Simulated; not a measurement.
# Na3Au3O3MoF, PBE: a self-consistent calculation at fixed positions

Program: an electronic-structure code (development build), plane waves with its own PAW datasets. The cell is a crystal's, with a point defect. It was generated, and needn't be a real material.

## Input

Lengths are in Å, energies in eV and positions fractional. Keys for the starting density, mixing and convergence are left out.

```yaml
crystal:
  lattice:
    - [-0.007462, -3.465354, 4.954517]
    - [2.948708, -1.856687, -4.961212]
    - [6.329779, 0.0038, -0.00678]
  atoms:
    - { symbol: Na, position: [0.238222, 0.455148, 0.318797] }
    - { symbol: Au, position: [0.824411, 0.96145, 0.682397] }
    - { symbol: Au, position: [0.359057, 0.185067, 0.683344] }
    - { symbol: Au, position: [0.134722, 0.482432, 0.689519] }
    - { symbol: O, position: [0.25071, 0.144113, 0.155424] }
    - { symbol: O, position: [0.702148, 0.955225, 0.147757] }
    - { symbol: O, position: [0.897203, 0.591818, 0.157654] }
    - { symbol: Mo, position: [0.00193, 0.996215, 0.005496] }
    - { symbol: Na, position: [0.734184, 0.470825, 0.798683] }
    - { symbol: Na, position: [0.517012, 0.024231, 0.466854] }
    - { symbol: F, position: [0.573605, 0.005611, 0.860747] }
kpoints:
  mp_grid: { grid: [4, 4, 4], shift: [0.0, 0.0, 0.5] }
magnetization:
  spin_polarized: false
scf:
  occupations: { method: fermi_dirac }
  lower_state_search: "off"
hamiltonian:
  pseudopotentials: { kind: paw }
  xc: pbe
basis:
  ecutwfc: 420
```

## Result

- Free energy: -51365.8675 eV per cell, -4669.6243 eV per atom (its zero depends on the PAW datasets)
- Energy extrapolated to zero smearing: -51365.8256 eV per cell
- Valence electrons: 123
- k-points at the start of the run: 32
- Spin: not polarised

Electrons near each atom are the smooth valence density's integral over a sphere (radii in Å: Na 1.40, Au 1.40, O 0.95, Mo 1.40, F 0.96). The spheres may overlap, only waves up to 11 Å⁻¹ are summed, and the values aren't ionic charges.

| Atom | Electrons |
|---|---|
| Na 1 | 8.64 |
| Au 2 | 18.22 |
| Au 3 | 18.22 |
| Au 4 | 18.20 |
| O 5 | 5.61 |
| O 6 | 5.60 |
| O 7 | 5.60 |
| Mo 8 | 13.99 |
| Na 9 | 8.75 |
| Na 10 | 8.76 |
| F 11 | 6.76 |

Long-wave Fourier components of the smooth valence density, as its integral over the cell times exp(-iG·r), in electrons:

| h k l | d, Å | Re | Im |
|---|---|---|---|
| 0 0 1 | 5.247 | -3.16 | 33.9 |
| 0 1 1 | 5.002 | 18.5 | 11.2 |
| 1 0 0 | 4.984 | 7.61 | -3.46 |
| 1 -1 0 | 4.957 | 9.00 | 9.54 |
| 1 -1 -1 | 4.374 | 11.0 | -9.22 |
| 1 0 1 | 4.365 | 7.35 | 11.7 |
| 0 1 0 | 4.365 | 18.5 | -16.2 |
| 0 1 2 | 3.161 | 15.5 | -0.63 |
| 1 0 -1 | 3.152 | 14.9 | 10.2 |
| 1 -1 1 | 3.134 | 9.01 | -7.92 |
| 1 1 1 | 3.040 | 3.06 | -19.1 |
| 1 -2 -1 | 3.031 | 7.08 | -10.0 |
| 2 -1 0 | 3.023 | 11.9 | 9.71 |
| 1 -1 -2 | 2.707 | -2.65 | 9.52 |

This state isn't known to be the ground state.
